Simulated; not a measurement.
# B4O4H2I2, PBE: a self-consistent calculation at fixed positions

Program: an electronic-structure code (development build), plane waves with its own PAW datasets. The cell is a known structure type with other elements put in, then strained and with its atoms displaced. It was generated, and needn't be a real material.

## Input

Lengths are in Å, energies in eV and positions fractional. Keys for the starting density, mixing and convergence are left out.

```yaml
crystal:
  lattice:
    - [-0.029675, 3.472643, 0.010349]
    - [5.960476, -1.785971, 0.185675]
    - [2.680259, -0.047119, -7.80222]
  atoms:
    - { symbol: B, position: [0.649224, 0.302168, 0.461283] }
    - { symbol: B, position: [0.341776, 0.699373, 0.541134] }
    - { symbol: B, position: [0.671081, 0.331202, 0.858478] }
    - { symbol: B, position: [0.338437, 0.673677, 0.140279] }
    - { symbol: O, position: [0.739237, 0.492461, 0.612835] }
    - { symbol: O, position: [0.24636, 0.502749, 0.388906] }
    - { symbol: O, position: [0.735227, 0.47884, 0.174752] }
    - { symbol: O, position: [0.265684, 0.525256, 0.828798] }
    - { symbol: H, position: [0.687493, 0.379125, 0.116335] }
    - { symbol: H, position: [0.311647, 0.618288, 0.884161] }
    - { symbol: I, position: [0.496253, 0.988139, 0.769029] }
    - { symbol: I, position: [0.510679, 0.01063, 0.233773] }
kpoints:
  mp_grid: { grid: [5, 3, 3], shift: [0.5, 0.0, 0.0] }
magnetization:
  spin_polarized: false
scf:
  occupations: { method: fermi_dirac }
  lower_state_search: "off"
hamiltonian:
  pseudopotentials: { kind: paw }
  xc: pbe
basis:
  ecutwfc: 420
```

## Result

- Free energy: -17932.2241 eV per cell, -1494.3520 eV per atom (its zero depends on the PAW datasets)
- Energy extrapolated to zero smearing: -17932.1686 eV per cell
- Valence electrons: 72
- k-points at the start of the run: 23
- Spin: not polarised

Electrons near each atom are the smooth valence density's integral over a sphere (radii in Å: B 1.15, O 0.95, H 0.66, I 1.40). The spheres may overlap, only waves up to 11 Å⁻¹ are summed, and the values aren't ionic charges.

| Atom | Electrons |
|---|---|
| B 1 | 2.07 |
| B 2 | 2.05 |
| B 3 | 2.17 |
| B 4 | 2.16 |
| O 5 | 5.48 |
| O 6 | 5.47 |
| O 7 | 5.82 |
| O 8 | 5.88 |
| H 9 | 1.39 |
| H 10 | 1.59 |
| I 11 | 15.07 |
| I 12 | 15.08 |

Long-wave Fourier components of the smooth valence density, as its integral over the cell times exp(-iG·r), in electrons:

| h k l | d, Å | Re | Im |
|---|---|---|---|
| 0 0 1 | 7.884 | -0.43 | 0.01 |
| 0 1 0 | 5.685 | 1.97 | 0.12 |
| 0 1 1 | 5.431 | 3.60 | 0.20 |
| 0 1 -1 | 4.077 | 6.92 | 0.29 |
| 0 0 2 | 3.942 | -25.3 | 0.48 |
| 0 1 2 | 3.806 | -18.4 | 0.11 |
| 1 -1 0 | 3.334 | -26.0 | 0.53 |
| 1 0 0 | 3.308 | -26.3 | 0.44 |
| 1 -1 -1 | 3.178 | 0.14 | 0.11 |
| 1 0 1 | 3.140 | 0.36 | -0.20 |
| 1 -1 1 | 2.973 | -4.34 | 0.27 |
| 1 0 -1 | 2.967 | -4.85 | 0.27 |
| 0 2 1 | 2.967 | -0.84 | -0.36 |
| 0 1 -2 | 2.868 | -16.4 | -0.34 |

This state isn't known to be the ground state.
